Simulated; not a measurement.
# CS3O, PBE: a self-consistent calculation at fixed positions

Program: an electronic-structure code (development build), plane waves with its own PAW datasets. The system is an isolated atom, molecule or cluster in a periodic box.

## Input

Lengths are in Å, energies in eV and positions fractional. Keys for the starting density, mixing and convergence are left out.

```yaml
crystal:
  lattice:
    - [12.423631, 0.0, 0.0]
    - [0.0, 11.502766, 0.0]
    - [0.0, 0.0, 12.03905]
  atoms:
    - { symbol: C, position: [0.503899376, 0.499283968, 0.51307307], spin: 1.0 }
    - { symbol: S, position: [0.489158739, 0.407863786, 0.407894212] }
    - { symbol: S, position: [0.396223565, 0.564996482, 0.540610324] }
    - { symbol: S, position: [0.603776435, 0.592136214, 0.48100098] }
    - { symbol: O, position: [0.536775502, 0.447242522, 0.592105788] }
kpoints:
  mp_grid: { grid: [1, 1, 1], shift: [0.0, 0.0, 0.0] }
magnetization:
  spin_polarized: true
scf:
  occupations: { method: gaussian, width: 0.0251 }
hamiltonian:
  pseudopotentials: { kind: paw }
  xc: pbe
basis:
  ecutwfc: 420
total_charge: 1
```

## Result

- Free energy: -3509.1129 eV per cell, -701.8226 eV per atom (its zero depends on the PAW datasets)
- Energy extrapolated to zero smearing: -3509.1129 eV per cell
- Valence electrons: 27
- k-points at the start of the run: 1
- Spin: collinear
- Total spin moment of the cell: about 1.0 μB

Electrons near each atom are the smooth valence density's integral over a sphere (radii in Å: C 1.06, S 1.32, O 0.95). The spheres may overlap, only waves up to 11 Å⁻¹ are summed, and the values aren't ionic charges. The spin moments are the program's own, from other spheres that don't overlap.

| Atom | Electrons | Spin moment, μB |
|---|---|---|
| C 1 | 6.03 | 0.00 |
| S 2 | 5.33 | 0.23 |
| S 3 | 5.47 | -0.20 |
| S 4 | 5.28 | 0.20 |
| O 5 | 5.90 | 0.23 |

Long-wave Fourier components of the smooth valence density, as its integral over the cell times exp(-iG·r), in electrons:

| h k l | d, Å | Re | Im |
|---|---|---|---|
| 1 0 0 | 12.424 | -23.6 | 1.13 |
| 0 0 1 | 12.039 | -23.8 | 1.33 |
| 0 1 0 | 11.503 | -23.3 | 0.16 |
| 1 0 1 | 8.646 | 20.9 | -2.15 |
| 1 0 -1 | 8.646 | 20.5 | 0.14 |
| 1 1 0 | 8.441 | 20.2 | -0.06 |
| 1 -1 0 | 8.441 | 20.6 | -1.63 |
| 0 1 1 | 8.317 | 19.9 | -2.37 |
| 0 1 -1 | 8.317 | 21.2 | 0.85 |
| 1 1 1 | 6.911 | -17.2 | 2.79 |
| 1 1 -1 | 6.911 | -18.1 | -1.63 |
| 1 -1 1 | 6.911 | -18.9 | 1.51 |
| 1 -1 -1 | 6.911 | -17.5 | 0.27 |
| 2 0 0 | 6.212 | 15.6 | -2.07 |

This state isn't known to be the ground state.
